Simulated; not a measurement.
# NdSe2Cs, r2SCAN: a self-consistent calculation at fixed positions

Program: an electronic-structure code (development build), plane waves with its own PAW datasets. The cell is a known structure type with other elements put in, at an estimated volume. It was generated, and needn't be a real material.

## Input

Lengths are in Å, energies in eV and positions fractional. Keys for the starting density, mixing and convergence are left out.

```yaml
crystal:
  lattice:
    - [2.281782, 3.952159, 0.0]
    - [-2.281782, 3.952159, 0.0]
    - [0.0, -2.634773, 8.120111]
  atoms:
    - { symbol: Nd, position: [0.0, 0.0, 0.0] }
    - { symbol: Se, position: [0.26155, 0.26155, 0.78465] }
    - { symbol: Se, position: [0.73845, 0.73845, 0.21535] }
    - { symbol: Cs, position: [0.5, 0.5, 0.5] }
kpoints:
  mp_grid: { grid: [5, 5, 3], shift: [0.5, 0.5, 0.5] }
magnetization:
  spin_polarized: false
scf:
  occupations: { method: cold, width: 0.013 }
hamiltonian:
  pseudopotentials: { kind: paw }
  xc: r2scan
basis:
  ecutwfc: 500
```

## Result

- Free energy: -23991.7720 eV per cell, -5997.9430 eV per atom (its zero depends on the PAW datasets)
- Energy extrapolated to zero smearing: -23991.7719 eV per cell
- Valence electrons: 55
- k-points at the start of the run: 24
- Spin: not polarised

Electrons near each atom are the smooth valence density's integral over a sphere (radii in Å: Nd 1.40, Se 1.40, Cs 1.40). The spheres may overlap, only waves up to 11 Å⁻¹ are summed, and the values aren't ionic charges.

| Atom | Electrons |
|---|---|
| Nd 1 | 11.32 |
| Se 2 | 15.02 |
| Se 3 | 15.02 |
| Cs 4 | 6.70 |

Long-wave Fourier components of the smooth valence density, as its integral over the cell times exp(-iG·r), in electrons:

| h k l | d, Å | Re | Im |
|---|---|---|---|
| 0 0 1 | 8.120 | 11.3 | 0.00 |
| 0 0 2 | 4.060 | -9.92 | 0.00 |
| 0 1 0 | 3.901 | 2.03 | 0.00 |
| 1 0 0 | 3.901 | 2.03 | 0.00 |
| 1 1 -1 | 3.901 | 2.03 | 0.00 |
| 0 1 -1 | 3.759 | -12.1 | 0.00 |
| 1 0 -1 | 3.759 | -12.1 | 0.00 |
| 1 1 0 | 3.759 | -12.1 | 0.00 |
| 0 1 1 | 3.315 | 33.2 | 0.00 |
| 1 0 1 | 3.315 | 33.2 | 0.00 |
| 1 1 -2 | 3.315 | 33.2 | 0.00 |
| 1 1 1 | 3.069 | -4.32 | 0.00 |
| 0 1 -2 | 3.069 | -4.32 | 0.00 |
| 1 0 -2 | 3.069 | -4.32 | 0.00 |

This state isn't known to be the ground state.
